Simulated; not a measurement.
# Fe2N3, HSE06: a self-consistent calculation at fixed positions

Program: an electronic-structure code (development build), plane waves with its own PAW datasets. The cell is a known structure type with other elements put in, then strained and with its atoms displaced. It was generated, and needn't be a real material.

## Input

Lengths are in Å, energies in eV and positions fractional. Keys for the starting density, mixing and convergence are left out.

```yaml
crystal:
  lattice:
    - [1.521275, 2.77176, 0.05036]
    - [-1.620778, 2.829208, 0.07807]
    - [-0.044106, 0.118025, 4.932797]
  atoms:
    - { symbol: Fe, position: [0.313739, 0.332505, 0.235408], spin: 4.0 }
    - { symbol: Fe, position: [0.675988, 0.667483, 0.736066], spin: 4.0 }
    - { symbol: "N", position: [0.010903, 0.969389, 0.999728] }
    - { symbol: "N", position: [0.320787, 0.351076, 0.656887] }
    - { symbol: "N", position: [0.673895, 0.666511, 0.339798] }
kpoints:
  mp_grid: { grid: [7, 6, 4], shift: [0, 0, 0] }
magnetization:
  spin_polarized: true
scf:
  occupations: { method: fermi_dirac }
hamiltonian:
  pseudopotentials: { kind: paw }
  xc: hse06
basis:
  ecutwfc: 420
```

## Result

- Free energy: -10104.2110 eV per cell, -2020.8422 eV per atom (its zero depends on the PAW datasets)
- Energy extrapolated to zero smearing: -10104.1941 eV per cell
- Valence electrons: 47
- k-points at the start of the run: 86
- Spin: collinear
- Total spin moment of the cell: about 6.9 μB

Electrons near each atom are the smooth valence density's integral over a sphere (radii in Å: Fe 1.40, N 1.02). The spheres may overlap, only waves up to 11 Å⁻¹ are summed, and the values aren't ionic charges. The spin moments are the program's own, from other spheres that don't overlap.

| Atom | Electrons | Spin moment, μB |
|---|---|---|
| Fe 1 | 16.49 | 3.30 |
| Fe 2 | 16.63 | 3.24 |
| N 3 | 4.75 | -0.36 |
| N 4 | 5.04 | -0.08 |
| N 5 | 5.04 | -0.12 |

Long-wave Fourier components of the smooth valence density, as its integral over the cell times exp(-iG·r), in electrons:

| h k l | d, Å | Re | Im |
|---|---|---|---|
| 0 0 1 | 4.928 | -0.34 | -0.03 |
| 1 1 0 | 2.797 | -12.6 | 0.12 |
| 0 1 0 | 2.781 | -11.0 | 0.79 |
| 1 0 0 | 2.698 | -8.55 | -0.55 |
| 1 1 1 | 2.482 | 16.3 | 2.38 |
| 0 0 2 | 2.464 | -19.0 | -3.57 |
| 0 1 1 | 2.462 | -8.75 | -1.25 |
| 1 1 -1 | 2.385 | -7.63 | 0.97 |
| 0 1 -1 | 2.384 | 17.1 | -0.86 |
| 1 0 1 | 2.375 | -9.34 | -2.17 |
| 1 0 -1 | 2.358 | 17.3 | -1.20 |
| 1 1 2 | 1.893 | 14.6 | 2.10 |
| 0 1 2 | 1.880 | 7.42 | 1.83 |
| 1 0 2 | 1.827 | 5.66 | 1.13 |

This state isn't known to be the ground state. A hybrid can settle in a wrong state on a partly filled d or f shell, so these values are doubtful.
